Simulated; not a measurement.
# NbSi2, PBE0: a self-consistent calculation at fixed positions

Program: an electronic-structure code (development build), plane waves with its own PAW datasets. The cell is a known structure type with other elements put in, at an estimated volume. It was generated, and needn't be a real material.

## Input

Lengths are in Å, energies in eV and positions fractional. Keys for the starting density, mixing and convergence are left out.

```yaml
crystal:
  lattice:
    - [3.636106, 0.0, 0.0]
    - [-1.818053, 3.148963, 0.0]
    - [0.0, 0.0, 3.87376]
  atoms:
    - { symbol: Nb, position: [0.0, 0.0, 0.0] }
    - { symbol: Si, position: [0.3333, 0.6667, 0.5] }
    - { symbol: Si, position: [0.6666, 0.3333, 0.5] }
kpoints:
  mp_grid: { grid: [4, 4, 3], shift: [0, 0, 0] }
magnetization:
  spin_polarized: false
scf:
  occupations: { method: cold, width: 0.0415 }
hamiltonian:
  pseudopotentials: { kind: paw }
  xc: pbe0
basis:
  ecutwfc: 420
```

## Result

The hybrid ran on the mesh above. Its free energy and density were then corrected to a 6×6×5 mesh, by adding the change that a PBE run showed between the two meshes.

- Free energy: -5824.9655 eV per cell, -1941.6552 eV per atom (its zero depends on the PAW datasets)
- Valence electrons: 21
- k-points at the start of the run: 14
- Spin: not polarised

Electrons near each atom are the smooth valence density's integral over a sphere (radii in Å: Nb 1.40, Si 1.40). The spheres may overlap, only waves up to 11 Å⁻¹ are summed, and the values aren't ionic charges.

| Atom | Electrons |
|---|---|
| Nb 1 | 11.27 |
| Si 2 | 4.35 |
| Si 3 | 4.35 |

Long-wave Fourier components of the smooth valence density, as its integral over the cell times exp(-iG·r), in electrons:

| h k l | d, Å | Re | Im |
|---|---|---|---|
| 0 0 1 | 3.874 | 4.72 | 0.00 |
| 0 1 0 | 3.149 | 5.85 | 0.00 |
| 1 0 0 | 3.149 | 5.85 | 0.00 |
| 1 -1 0 | 3.149 | 5.85 | 0.00 |
| 0 1 1 | 2.443 | 5.62 | 0.00 |
| 0 1 -1 | 2.443 | 5.62 | 0.00 |
| 1 0 1 | 2.443 | 5.65 | 0.00 |
| 1 0 -1 | 2.443 | 5.65 | 0.00 |
| 1 -1 1 | 2.443 | 5.65 | 0.00 |
| 1 -1 -1 | 2.443 | 5.65 | 0.00 |
| 0 0 2 | 1.937 | 3.47 | 0.00 |
| 1 1 0 | 1.818 | 2.72 | 0.00 |
| 1 -2 0 | 1.818 | 2.72 | 0.00 |
| 2 -1 0 | 1.818 | 2.75 | 0.00 |

This state isn't known to be the ground state.
